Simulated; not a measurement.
# Pb2O7N2Br2, PBEsol: a self-consistent calculation at fixed positions

Program: an electronic-structure code (development build), plane waves with its own PAW datasets. The cell is a known structure type with other elements put in, then strained and with its atoms displaced. It was generated, and needn't be a real material.

## Input

Lengths are in Å, energies in eV and positions fractional. Keys for the starting density, mixing and convergence are left out.

```yaml
crystal:
  lattice:
    - [-5.599141, -0.019886, 0.006441]
    - [-0.006115, -0.023528, 5.308097]
    - [0.025898, 8.089072, 2.617959]
  atoms:
    - { symbol: Pb, position: [0.002068, 0.121757, 0.755667] }
    - { symbol: Pb, position: [0.997295, 0.876361, 0.240972] }
    - { symbol: O, position: [0.500723, 0.292097, 0.763064] }
    - { symbol: O, position: [0.501577, 0.056837, 0.236495] }
    - { symbol: O, position: [0.284355, 0.672394, 0.623018] }
    - { symbol: O, position: [0.709463, 0.303348, 0.373786] }
    - { symbol: O, position: [0.715968, 0.677348, 0.624769] }
    - { symbol: O, position: [0.285949, 0.302873, 0.377409] }
    - { symbol: "N", position: [0.503149, 0.547286, 0.680379] }
    - { symbol: "N", position: [0.502595, 0.231093, 0.321322] }
    - { symbol: Br, position: [0.750959, 0.76179, 0.999195] }
    - { symbol: Br, position: [0.25056, 0.762896, 0.996761] }
    - { symbol: O, position: [0.001802, 0.279287, 0.003347] }
kpoints:
  mp_grid: { grid: [3, 4, 3], shift: [0.5, 0.0, 0.0] }
magnetization:
  spin_polarized: false
scf:
  occupations: { method: fermi_dirac }
  lower_state_search: "off"
hamiltonian:
  pseudopotentials: { kind: paw }
  xc: pbesol
basis:
  ecutwfc: 420
```

## Result

- Free energy: -33650.9210 eV per cell, -2588.5324 eV per atom (its zero depends on the PAW datasets)
- Energy extrapolated to zero smearing: -33650.8345 eV per cell
- Valence electrons: 94
- k-points at the start of the run: 19
- Spin: not polarised

Electrons near each atom are the smooth valence density's integral over a sphere (radii in Å: Pb 1.40, O 0.95, N 1.02, Br 1.40). The spheres may overlap, only waves up to 11 Å⁻¹ are summed, and the values aren't ionic charges.

| Atom | Electrons |
|---|---|
| Pb 1 | 11.80 |
| Pb 2 | 11.82 |
| O 3 | 5.76 |
| O 4 | 5.74 |
| O 5 | 5.61 |
| O 6 | 5.73 |
| O 7 | 5.63 |
| O 8 | 5.62 |
| N 9 | 5.66 |
| N 10 | 5.77 |
| Br 11 | 6.01 |
| Br 12 | 6.01 |
| O 13 | 5.34 |

Long-wave Fourier components of the smooth valence density, as its integral over the cell times exp(-iG·r), in electrons:

| h k l | d, Å | Re | Im |
|---|---|---|---|
| 0 0 1 | 8.100 | -0.19 | 0.03 |
| 1 0 0 | 5.599 | 3.62 | 0.14 |
| 0 1 0 | 5.057 | 6.92 | -5.92 |
| 0 1 1 | 5.031 | 7.53 | -5.53 |
| 1 0 -1 | 4.621 | 11.9 | -0.01 |
| 1 0 1 | 4.591 | 12.6 | 0.13 |
| 0 0 2 | 4.050 | -19.5 | -0.38 |
| 0 1 -1 | 3.802 | 8.75 | 13.8 |
| 0 1 2 | 3.769 | 8.16 | 13.5 |
| 1 1 0 | 3.761 | 13.0 | 4.56 |
| 1 -1 0 | 3.745 | 13.5 | -4.30 |
| 1 -1 -1 | 3.742 | 12.9 | -4.19 |
| 1 1 1 | 3.742 | 13.4 | 3.76 |
| 1 0 -2 | 3.293 | 1.34 | 0.25 |

This state isn't known to be the ground state.
